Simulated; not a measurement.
# GaTiCo2VP, r2SCAN: a self-consistent calculation at fixed positions

Program: an electronic-structure code (development build), plane waves with its own PAW datasets. The cell is a stack of two films. It was generated, and needn't be a real material.

## Input

Lengths are in Å, energies in eV and positions fractional. Keys for the starting density, mixing and convergence are left out.

```yaml
crystal:
  lattice:
    - [3.809483, -0.015122, 0.000724]
    - [1.917838, -3.288811, -0.024875]
    - [0.001401, 0.056412, 7.343426]
  atoms:
    - { symbol: Ga, position: [0.363204, 0.115438, 0.473681] }
    - { symbol: Ti, position: [0.758731, 0.391261, 0.200846] }
    - { symbol: Co, position: [0.419069, 0.061561, 0.057831] }
    - { symbol: Co, position: [0.112758, 0.741789, 0.331706] }
    - { symbol: V, position: [0.770969, 0.278533, 0.829494] }
    - { symbol: P, position: [0.066508, 0.620595, 0.680106] }
kpoints:
  mp_grid: { grid: [6, 6, 3], shift: [0.5, 0.5, 0.5] }
magnetization:
  spin_polarized: false
scf:
  occupations: { method: cold, width: 0.089 }
  lower_state_search: "off"
hamiltonian:
  pseudopotentials: { kind: paw }
  xc: r2scan
basis:
  ecutwfc: 500
```

## Result

- Free energy: -20232.0885 eV per cell, -3372.0147 eV per atom (its zero depends on the PAW datasets)
- Energy extrapolated to zero smearing: -20232.0887 eV per cell
- Valence electrons: 77
- k-points at the start of the run: 54
- Spin: not polarised

Electrons near each atom are the smooth valence density's integral over a sphere (radii in Å: Ga 1.40, Ti 1.40, Co 1.39, V 1.40, P 1.39). The spheres may overlap, only waves up to 11 Å⁻¹ are summed, and the values aren't ionic charges.

| Atom | Electrons |
|---|---|
| Ga 1 | 12.42 |
| Ti 2 | 11.24 |
| Co 3 | 16.73 |
| Co 4 | 17.11 |
| V 5 | 12.10 |
| P 6 | 4.80 |

Long-wave Fourier components of the smooth valence density, as its integral over the cell times exp(-iG·r), in electrons:

| h k l | d, Å | Re | Im |
|---|---|---|---|
| 0 0 1 | 7.343 | 2.48 | -17.8 |
| 0 0 2 | 3.671 | -0.91 | 7.06 |
| 1 1 0 | 3.306 | -2.24 | 0.55 |
| 1 0 0 | 3.283 | -4.13 | -6.63 |
| 0 1 0 | 3.281 | 9.45 | -10.2 |
| 1 1 -1 | 3.023 | -4.35 | -10.2 |
| 0 1 -1 | 3.013 | -7.35 | -8.73 |
| 1 0 1 | 3.006 | -19.4 | 10.2 |
| 1 1 1 | 3.006 | 1.83 | -7.41 |
| 1 0 -1 | 2.988 | 0.97 | 12.9 |
| 0 1 1 | 2.978 | 12.6 | -12.3 |
| 1 1 -2 | 2.466 | -17.2 | -16.6 |
| 0 1 -2 | 2.465 | 25.3 | -4.50 |
| 1 0 2 | 2.457 | -16.0 | -2.55 |

This state isn't known to be the ground state.
